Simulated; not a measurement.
# Bi2FeBr2, r2SCAN: a self-consistent calculation at fixed positions

Program: an electronic-structure code (development build), plane waves with its own PAW datasets. The cell is a crystal's, with a point defect. It was generated, and needn't be a real material.

## Input

Lengths are in Å, energies in eV and positions fractional. Keys for the starting density, mixing and convergence are left out.

```yaml
crystal:
  lattice:
    - [3.88309, -0.017229, 0.009017]
    - [-0.017229, 3.824345, 0.000539]
    - [0.018655, 0.001115, 7.986074]
  atoms:
    - { symbol: Bi, position: [0.997065, 0.496152, 0.154981] }
    - { symbol: Bi, position: [0.497177, 0.999157, 0.842065] }
    - { symbol: Fe, position: [0.998757, 0.008254, 0.998468] }
    - { symbol: Br, position: [0.99338, 0.507976, 0.646996] }
    - { symbol: Br, position: [0.509968, 0.992834, 0.351862] }
kpoints:
  mp_grid: { grid: [5, 5, 3], shift: [0.0, 0.0, 0.5] }
magnetization:
  spin_polarized: false
scf:
  occupations: { method: fermi_dirac }
  lower_state_search: "off"
hamiltonian:
  pseudopotentials: { kind: paw }
  xc: r2scan
basis:
  ecutwfc: 500
```

## Result

- Free energy: -34889.8561 eV per cell, -6977.9712 eV per atom (its zero depends on the PAW datasets)
- Energy extrapolated to zero smearing: -34889.7909 eV per cell
- Valence electrons: 60
- k-points at the start of the run: 38
- Spin: not polarised

Electrons near each atom are the smooth valence density's integral over a sphere (radii in Å: Bi 1.40, Fe 1.40, Br 1.40). The spheres may overlap, only waves up to 11 Å⁻¹ are summed, and the values aren't ionic charges.

| Atom | Electrons |
|---|---|
| Bi 1 | 13.07 |
| Bi 2 | 13.04 |
| Fe 3 | 16.70 |
| Br 4 | 6.06 |
| Br 5 | 6.06 |

Long-wave Fourier components of the smooth valence density, as its integral over the cell times exp(-iG·r), in electrons:

| h k l | d, Å | Re | Im |
|---|---|---|---|
| 0 0 1 | 7.986 | 22.6 | 0.25 |
| 0 0 2 | 3.993 | 3.15 | 0.09 |
| 1 0 0 | 3.883 | 13.2 | 0.54 |
| 0 1 0 | 3.824 | 13.1 | -0.48 |
| 1 0 1 | 3.498 | 13.0 | -9.25 |
| 1 0 -1 | 3.486 | 12.3 | 8.97 |
| 0 1 1 | 3.450 | 12.1 | 8.33 |
| 0 1 -1 | 3.449 | 12.6 | -10.2 |
| 1 0 2 | 2.790 | 11.5 | -17.9 |
| 1 0 -2 | 2.777 | 11.1 | 17.8 |
| 0 1 2 | 2.762 | 10.5 | 17.5 |
| 0 1 -2 | 2.761 | 10.8 | -18.7 |
| 1 -1 0 | 2.737 | -8.04 | 0.64 |
| 1 1 0 | 2.713 | -7.87 | -0.88 |

This state isn't known to be the ground state.
